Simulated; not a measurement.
# I4Ge7, BLYP: a self-consistent calculation at fixed positions

Program: an electronic-structure code (development build), plane waves with its own PAW datasets. The cell is a crystal's, with a point defect. It was generated, and needn't be a real material.

## Input

Lengths are in Å, energies in eV and positions fractional. Keys for the starting density, mixing and convergence are left out.

```yaml
crystal:
  lattice:
    - [-0.006772, 6.1231, -0.211541]
    - [-0.283893, -3.420744, 10.095601]
    - [4.905816, 3.055649, -0.253189]
  atoms:
    - { symbol: I, position: [0.872663, 0.737518, 0.011203] }
    - { symbol: I, position: [0.120381, 0.250922, 0.001553] }
    - { symbol: I, position: [0.399864, 0.761197, 0.527001] }
    - { symbol: I, position: [0.157387, 0.26784, 0.459042] }
    - { symbol: Ge, position: [0.591071, 0.153728, 0.998807] }
    - { symbol: Ge, position: [0.46707, 0.848116, 0.979104] }
    - { symbol: Ge, position: [0.700821, 0.335436, 0.490003] }
    - { symbol: Ge, position: [0.794492, 0.640082, 0.519912] }
    - { symbol: Ge, position: [0.83709, 0.998079, 0.325557] }
    - { symbol: Ge, position: [0.181759, 0.021666, 0.677515] }
    - { symbol: Ge, position: [0.40369, 0.492102, 0.180225] }
kpoints:
  mp_grid: { grid: [4, 2, 4], shift: [0.0, 0.5, 0.5] }
magnetization:
  spin_polarized: false
scf:
  occupations: { method: fermi_dirac }
  lower_state_search: "off"
hamiltonian:
  pseudopotentials: { kind: paw }
  xc: blyp
basis:
  ecutwfc: 420
```

## Result

- Free energy: -60246.4823 eV per cell, -5476.9529 eV per atom (its zero depends on the PAW datasets)
- Energy extrapolated to zero smearing: -60246.3423 eV per cell
- Valence electrons: 166
- k-points at the start of the run: 16
- Spin: not polarised

Electrons near each atom are the smooth valence density's integral over a sphere (radii in Å: I 1.40, Ge 1.40). The spheres may overlap, only waves up to 11 Å⁻¹ are summed, and the values aren't ionic charges.

| Atom | Electrons |
|---|---|
| I 1 | 15.19 |
| I 2 | 15.25 |
| I 3 | 15.19 |
| I 4 | 15.22 |
| Ge 5 | 12.57 |
| Ge 6 | 12.56 |
| Ge 7 | 12.58 |
| Ge 8 | 12.52 |
| Ge 9 | 12.57 |
| Ge 10 | 12.58 |
| Ge 11 | 12.63 |

Long-wave Fourier components of the smooth valence density, as its integral over the cell times exp(-iG·r), in electrons:

| h k l | d, Å | Re | Im |
|---|---|---|---|
| 0 1 0 | 9.958 | 11.2 | -3.56 |
| 1 -1 1 | 5.122 | 20.3 | -8.36 |
| 1 -1 0 | 5.066 | 22.1 | 10.0 |
| 1 0 0 | 4.996 | -4.75 | 0.38 |
| 0 2 0 | 4.979 | -34.8 | 0.09 |
| 0 0 1 | 4.903 | -4.97 | -10.5 |
| 1 0 1 | 4.901 | 3.86 | 0.23 |
| 0 1 -1 | 4.505 | 17.2 | -10.5 |
| 0 1 1 | 4.300 | 3.95 | 12.2 |
| 1 -2 1 | 4.274 | -20.8 | -5.15 |
| 1 -2 0 | 4.152 | -16.9 | 12.9 |
| 1 1 0 | 4.037 | -9.05 | -17.4 |
| 1 1 1 | 3.912 | 7.04 | 17.5 |
| 0 2 -1 | 3.601 | -10.4 | 5.18 |

This state isn't known to be the ground state.
